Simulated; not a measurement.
# Sr4Cd8Sb8, r2SCAN: a self-consistent calculation at fixed positions

Program: an electronic-structure code (development build), plane waves with its own PAW datasets. The cell is a crystal's, with a point defect. It was generated, and needn't be a real material.

## Input

Lengths are in Å, energies in eV and positions fractional. Keys for the starting density, mixing and convergence are left out.

```yaml
crystal:
  lattice:
    - [6.912219, 4.006484, -0.308438]
    - [-4.671107, 8.122021, 0.17722]
    - [1.95857, 4.013316, 7.671279]
  atoms:
    - { symbol: Sr, position: [0.011168, 0.977955, 0.997495] }
    - { symbol: Sr, position: [0.014535, 0.508003, 0.001599] }
    - { symbol: Sr, position: [0.51625, 0.754409, 0.00518] }
    - { symbol: Sr, position: [0.495141, 0.235655, 0.991386] }
    - { symbol: Cd, position: [0.358398, 0.865768, 0.622337] }
    - { symbol: Cd, position: [0.356829, 0.342925, 0.617238] }
    - { symbol: Sb, position: [0.848519, 0.116741, 0.633714] }
    - { symbol: Cd, position: [0.832056, 0.567958, 0.645155] }
    - { symbol: Cd, position: [0.138887, 0.413578, 0.386213] }
    - { symbol: Cd, position: [0.13882, 0.89935, 0.374076] }
    - { symbol: Cd, position: [0.661249, 0.664619, 0.357359] }
    - { symbol: Cd, position: [0.658926, 0.164264, 0.353124] }
    - { symbol: Sb, position: [0.052234, 0.197995, 0.244426] }
    - { symbol: Sb, position: [0.045704, 0.673538, 0.257665] }
    - { symbol: Sb, position: [0.52161, 0.943417, 0.273305] }
    - { symbol: Sb, position: [0.560307, 0.441212, 0.241367] }
    - { symbol: Cd, position: [0.447249, 0.549199, 0.751526] }
    - { symbol: Sb, position: [0.461431, 0.08586, 0.733266] }
    - { symbol: Sb, position: [0.972626, 0.318761, 0.722681] }
    - { symbol: Sb, position: [0.957046, 0.844017, 0.757762] }
kpoints:
  mp_grid: { grid: [3, 2, 3], shift: [0.5, 0.5, 0.0] }
magnetization:
  spin_polarized: false
scf:
  occupations: { method: fermi_dirac, width: 0.0553 }
  lower_state_search: "off"
hamiltonian:
  pseudopotentials: { kind: paw }
  xc: r2scan
basis:
  ecutwfc: 500
```

## Result

- Free energy: -132365.0797 eV per cell, -6618.2540 eV per atom (its zero depends on the PAW datasets)
- Energy extrapolated to zero smearing: -132365.0440 eV per cell
- Valence electrons: 320
- k-points at the start of the run: 9
- Spin: not polarised

Electrons near each atom are the smooth valence density's integral over a sphere (radii in Å: Sr 1.40, Cd 1.40, Sb 1.40). The spheres may overlap, only waves up to 11 Å⁻¹ are summed, and the values aren't ionic charges.

| Atom | Electrons |
|---|---|
| Sr 1 | 8.06 |
| Sr 2 | 8.03 |
| Sr 3 | 8.01 |
| Sr 4 | 8.05 |
| Cd 5 | 18.78 |
| Cd 6 | 18.86 |
| Sb 7 | 13.22 |
| Cd 8 | 18.78 |
| Cd 9 | 18.90 |
| Cd 10 | 18.73 |
| Cd 11 | 18.73 |
| Cd 12 | 18.80 |
| Sb 13 | 13.23 |
| Sb 14 | 13.33 |
| Sb 15 | 13.30 |
| Sb 16 | 13.26 |
| Cd 17 | 18.82 |
| Sb 18 | 13.34 |
| Sb 19 | 13.43 |
| Sb 20 | 13.28 |

Long-wave Fourier components of the smooth valence density, as its integral over the cell times exp(-iG·r), in electrons:

| h k l | d, Å | Re | Im |
|---|---|---|---|
| 0 1 0 | 8.872 | -10.9 | -3.44 |
| 0 0 1 | 7.760 | -67.9 | 0.61 |
| 1 0 0 | 7.323 | -6.85 | -4.46 |
| 0 1 1 | 7.078 | 7.14 | -1.57 |
| 1 0 1 | 6.880 | 7.85 | -3.42 |
| 1 -1 0 | 6.036 | 0.07 | -7.11 |
| 1 1 1 | 5.935 | 6.67 | 10.5 |
| 1 1 0 | 5.325 | -2.00 | -4.21 |
| 0 1 -1 | 5.086 | -0.98 | 11.0 |
| 1 -1 1 | 5.046 | 7.80 | 9.73 |
| 0 2 1 | 4.530 | -7.64 | 0.98 |
| 1 -1 -1 | 4.525 | 7.19 | -8.03 |
| 1 0 -1 | 4.500 | -4.40 | 12.3 |
| 0 2 0 | 4.436 | 8.89 | 7.87 |

This state isn't known to be the ground state.
